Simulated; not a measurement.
# SnLuAs, a composed functional: a self-consistent calculation at fixed positions

Program: an electronic-structure code (development build), plane waves with its own PAW datasets. The cell is a known structure type with other elements put in, at an estimated volume, with no exact symmetry. It was generated, and needn't be a real material.

## Input

Lengths are in Å, energies in eV and positions fractional. Keys for the starting density, mixing and convergence are left out.

```yaml
crystal:
  lattice:
    - [0.00293969, 3.27634484, 3.26762593]
    - [3.28704536, 0.01203152, 3.2585351]
    - [3.33163468, 3.31184432, -0.03255879]
  atoms:
    - { symbol: Sn, position: [0.020499, 0.020696, 0.894439] }
    - { symbol: Lu, position: [0.504545, 0.529631, 0.501622] }
    - { symbol: As, position: [0.189979, 0.253342, 0.292063] }
kpoints:
  mp_grid: { grid: [5, 5, 5], shift: [0.5, 0.0, 0.5] }
magnetization:
  spin_polarized: false
scf:
  occupations: { method: fermi_dirac, width: 0.0479 }
  lower_state_search: "off"
hamiltonian:
  pseudopotentials: { kind: paw }
  xc: { exchange: r2scan, correlation: pbe }
basis:
  ecutwfc: 500
```

## Result

- Free energy: -25643.6322 eV per cell, -8547.8774 eV per atom (its zero depends on the PAW datasets)
- Energy extrapolated to zero smearing: -25643.6285 eV per cell
- Valence electrons: 54
- k-points at the start of the run: 63
- Spin: not polarised

Electrons near each atom are the smooth valence density's integral over a sphere (radii in Å: Sn 1.40, Lu 1.40, As 1.40). The spheres may overlap, only waves up to 11 Å⁻¹ are summed, and the values aren't ionic charges.

| Atom | Electrons |
|---|---|
| Sn 1 | 12.50 |
| Lu 2 | 22.96 |
| As 3 | 14.54 |

Long-wave Fourier components of the smooth valence density, as its integral over the cell times exp(-iG·r), in electrons:

| h k l | d, Å | Re | Im |
|---|---|---|---|
| 0 0 1 | 3.844 | -14.7 | -4.98 |
| 1 1 1 | 3.794 | -10.9 | 19.7 |
| 1 0 0 | 3.789 | -5.38 | -11.4 |
| 0 1 0 | 3.776 | -9.53 | -9.22 |
| 0 1 1 | 3.307 | 15.0 | 4.01 |
| 1 0 1 | 3.288 | 14.9 | 2.56 |
| 1 1 0 | 3.279 | 16.1 | -9.89 |
| 1 1 2 | 2.349 | 25.5 | 0.71 |
| 1 0 -1 | 2.343 | 25.6 | 0.29 |
| 0 1 -1 | 2.330 | 26.8 | -4.98 |
| 1 -1 0 | 2.315 | 27.9 | 5.45 |
| 1 2 1 | 2.314 | 27.5 | -3.47 |
| 2 1 1 | 2.314 | 27.2 | 1.83 |
| 0 1 2 | 2.008 | -6.72 | 13.5 |

This state isn't known to be the ground state.
